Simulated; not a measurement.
# ThCl6Cs2, r2SCAN: a self-consistent calculation at fixed positions

Program: an electronic-structure code (development build), plane waves with its own PAW datasets. The cell matches entry 2310668 of the Crystallography Open Database, at 0.992 times its volume per atom.

## Input

Lengths are in Å, energies in eV and positions fractional. Keys for the starting density, mixing and convergence are left out.

```yaml
crystal:
  lattice:
    - [7.592266, 0.0, 0.0]
    - [-3.796133, 6.575097, 0.0]
    - [0.0, 0.0, 6.020764]
  atoms:
    - { symbol: Th, position: [0.0, 0.0, 0.0] }
    - { symbol: Cl, position: [0.178, 0.822, 0.256] }
    - { symbol: Cl, position: [0.178, 0.356, 0.256] }
    - { symbol: Cl, position: [0.644, 0.822, 0.256] }
    - { symbol: Cl, position: [0.822, 0.178, 0.744] }
    - { symbol: Cl, position: [0.356, 0.178, 0.744] }
    - { symbol: Cl, position: [0.822, 0.644, 0.744] }
    - { symbol: Cs, position: [0.3333, 0.6667, 0.75] }
    - { symbol: Cs, position: [0.6667, 0.3333, 0.25] }
kpoints:
  mp_grid: { grid: [3, 3, 3], shift: [0.0, 0.0, 0.5] }
magnetization:
  spin_polarized: false
scf:
  occupations: { method: fermi_dirac, width: 0.0869 }
  lower_state_search: "off"
hamiltonian:
  pseudopotentials: { kind: paw }
  xc: r2scan
basis:
  ecutwfc: 500
```

## Result

- Free energy: -31139.5273 eV per cell, -3459.9475 eV per atom (its zero depends on the PAW datasets)
- Energy extrapolated to zero smearing: -31139.5273 eV per cell
- Valence electrons: 72
- k-points at the start of the run: 10
- Spin: not polarised

Electrons near each atom are the smooth valence density's integral over a sphere (radii in Å: Th 1.40, Cl 1.28, Cs 1.40). The spheres may overlap, only waves up to 11 Å⁻¹ are summed, and the values aren't ionic charges.

| Atom | Electrons |
|---|---|
| Th 1 | 8.34 |
| Cl 2 | 6.22 |
| Cl 3 | 6.22 |
| Cl 4 | 6.22 |
| Cl 5 | 6.22 |
| Cl 6 | 6.22 |
| Cl 7 | 6.22 |
| Cs 8 | 6.67 |
| Cs 9 | 6.67 |

Long-wave Fourier components of the smooth valence density, as its integral over the cell times exp(-iG·r), in electrons:

| h k l | d, Å | Re | Im |
|---|---|---|---|
| 1 0 0 | 6.575 | 5.21 | 0.00 |
| 0 1 0 | 6.575 | 5.21 | 0.00 |
| 1 -1 0 | 6.575 | 5.20 | 0.00 |
| 0 0 1 | 6.021 | 7.11 | 0.00 |
| 0 1 1 | 4.440 | 7.93 | 0.00 |
| 0 1 -1 | 4.440 | 4.93 | 0.00 |
| 1 0 1 | 4.440 | 4.93 | 0.00 |
| 1 0 -1 | 4.440 | 7.93 | 0.00 |
| 1 -1 1 | 4.440 | 7.94 | 0.00 |
| 1 -1 -1 | 4.440 | 4.93 | 0.00 |
| 1 1 0 | 3.796 | 5.32 | 0.00 |
| 2 -1 0 | 3.796 | 5.32 | 0.00 |
| 1 -2 0 | 3.796 | 5.32 | 0.00 |
| 2 0 0 | 3.288 | -10.9 | 0.00 |

This state isn't known to be the ground state.
